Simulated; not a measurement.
# Si2Ru2Er, a composed functional: a self-consistent calculation at fixed positions

Program: an electronic-structure code (development build), plane waves with its own PAW datasets. The cell is a slab in vacuum. It was generated, and needn't be a real material.

## Input

Lengths are in Å, energies in eV and positions fractional. Keys for the starting density, mixing and convergence are left out.

```yaml
crystal:
  lattice:
    - [3.973584, 0.0, 0.0]
    - [2.040273, -5.40548, 0.0]
    - [0.0, 0.0, 19.65795177]
  atoms:
    - { symbol: Si, position: [0.326924, 0.318561, 0.45506425] }
    - { symbol: Si, position: [0.555655, 0.905001, 0.49281123] }
    - { symbol: Ru, position: [0.142514, 0.707838, 0.51888603] }
    - { symbol: Ru, position: [0.729795, 0.510997, 0.432395] }
    - { symbol: Er, position: [0.821204, 0.246197, 0.567605] }
kpoints:
  mp_grid: { grid: [5, 4, 1], shift: [0.0, 0.5, 0.0] }
magnetization:
  spin_polarized: false
scf:
  occupations: { method: fermi_dirac, width: 0.032 }
  lower_state_search: "off"
hamiltonian:
  pseudopotentials: { kind: paw }
  xc: { exchange: b88, correlation: pbe }
efield:
  axis: 3
  dipole_correction: true
basis:
  ecutwfc: 420
```

## Result

- Free energy: -25183.9648 eV per cell, -5036.7930 eV per atom (its zero depends on the PAW datasets)
- Energy extrapolated to zero smearing: -25183.9006 eV per cell
- Valence electrons: 62
- k-points at the start of the run: 10
- Spin: not polarised

Electrons near each atom are the smooth valence density's integral over a sphere (radii in Å: Si 1.40, Ru 1.40, Er 1.40). The spheres may overlap, only waves up to 11 Å⁻¹ are summed, and the values aren't ionic charges.

| Atom | Electrons |
|---|---|
| Si 1 | 3.88 |
| Si 2 | 3.82 |
| Ru 3 | 15.29 |
| Ru 4 | 15.28 |
| Er 5 | 20.00 |

Long-wave Fourier components of the smooth valence density, as its integral over the cell times exp(-iG·r), in electrons:

| h k l | d, Å | Re | Im |
|---|---|---|---|
| 0 0 1 | 19.658 | -57.5 | 3.00 |
| 0 0 2 | 9.829 | 45.3 | -5.60 |
| 0 0 3 | 6.553 | -28.7 | 7.51 |
| 0 1 0 | 5.405 | -15.5 | -5.56 |
| 0 1 1 | 5.212 | 19.8 | 9.43 |
| 0 1 -1 | 5.212 | 8.36 | -1.41 |
| 0 0 4 | 4.915 | 11.5 | -8.54 |
| 0 1 2 | 4.737 | -20.5 | -9.28 |
| 0 1 -2 | 4.737 | -0.37 | 9.70 |
| 0 1 3 | 4.170 | 17.3 | 5.36 |
| 0 1 -3 | 4.170 | -6.47 | -17.3 |
| 0 0 5 | 3.932 | 2.89 | 8.61 |
| 1 1 0 | 3.741 | 19.7 | -7.85 |
| 1 0 0 | 3.718 | 10.4 | 16.2 |

This state isn't known to be the ground state.
